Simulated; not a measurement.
# Se4Cl4Nb2, PBE: a self-consistent calculation at fixed positions

Program: an electronic-structure code (development build), plane waves with its own PAW datasets. The cell is a crystal's, with a point defect. It was generated, and needn't be a real material.

## Input

Lengths are in Å, energies in eV and positions fractional. Keys for the starting density, mixing and convergence are left out.

```yaml
crystal:
  lattice:
    - [6.413267, 0.055293, 0.242949]
    - [-3.152483, 5.974711, -0.111665]
    - [-2.404706, 1.864511, 6.401489]
  atoms:
    - { symbol: Se, position: [0.560743, 0.332998, 0.201712] }
    - { symbol: Cl, position: [0.420963, 0.671297, 0.779588] }
    - { symbol: Cl, position: [0.914011, 0.107173, 0.691219] }
    - { symbol: Se, position: [0.082748, 0.933827, 0.319767] }
    - { symbol: Cl, position: [0.157366, 0.479307, 0.23699] }
    - { symbol: Cl, position: [0.854347, 0.50601, 0.782952] }
    - { symbol: Se, position: [0.254526, 0.038047, 0.881576] }
    - { symbol: Se, position: [0.709792, 0.938375, 0.150599] }
    - { symbol: Nb, position: [0.110617, 0.250419, 0.993228] }
    - { symbol: Nb, position: [0.864761, 0.739381, 0.984751] }
kpoints:
  mp_grid: { grid: [3, 3, 3], shift: [0.5, 0.0, 0.0] }
magnetization:
  spin_polarized: false
scf:
  occupations: { method: cold, width: 0.0881 }
  lower_state_search: "off"
hamiltonian:
  pseudopotentials: { kind: paw }
  xc: pbe
basis:
  ecutwfc: 420
```

## Result

- Free energy: -35305.4439 eV per cell, -3530.5444 eV per atom (its zero depends on the PAW datasets)
- Energy extrapolated to zero smearing: -35305.4467 eV per cell
- Valence electrons: 118
- k-points at the start of the run: 14
- Spin: not polarised

Electrons near each atom are the smooth valence density's integral over a sphere (radii in Å: Se 1.40, Cl 1.28, Nb 1.40). The spheres may overlap, only waves up to 11 Å⁻¹ are summed, and the values aren't ionic charges.

| Atom | Electrons |
|---|---|
| Se 1 | 14.89 |
| Cl 2 | 6.18 |
| Cl 3 | 6.33 |
| Se 4 | 15.07 |
| Cl 5 | 6.18 |
| Cl 6 | 6.26 |
| Se 7 | 15.15 |
| Se 8 | 15.00 |
| Nb 9 | 11.42 |
| Nb 10 | 11.25 |

Long-wave Fourier components of the smooth valence density, as the integral over the cell of the density times exp(-iG·r), in electrons:

| h k l | d, Å | Re | Im |
|---|---|---|---|
| 0 0 1 | 6.486 | 39.9 | -16.1 |
| 0 1 0 | 5.762 | 22.1 | -3.67 |
| 1 0 0 | 5.630 | 16.5 | -1.09 |
| 1 -1 0 | 5.160 | 24.6 | -12.8 |
| 1 -1 -1 | 5.150 | 15.6 | 4.77 |
| 0 1 1 | 5.069 | 2.60 | -7.93 |
| 1 0 -1 | 4.628 | -8.18 | -2.37 |
| 1 0 1 | 3.954 | 10.0 | 6.20 |
| 0 1 -1 | 3.810 | 8.07 | 1.20 |
| 1 -1 1 | 3.431 | 6.86 | -7.73 |
| 1 -1 -2 | 3.422 | -19.4 | -0.77 |
| 1 1 0 | 3.414 | 2.29 | 0.16 |
| 1 -2 -1 | 3.353 | -3.99 | 13.6 |
| 0 0 2 | 3.243 | -18.5 | 4.45 |

This state isn't known to be the ground state.
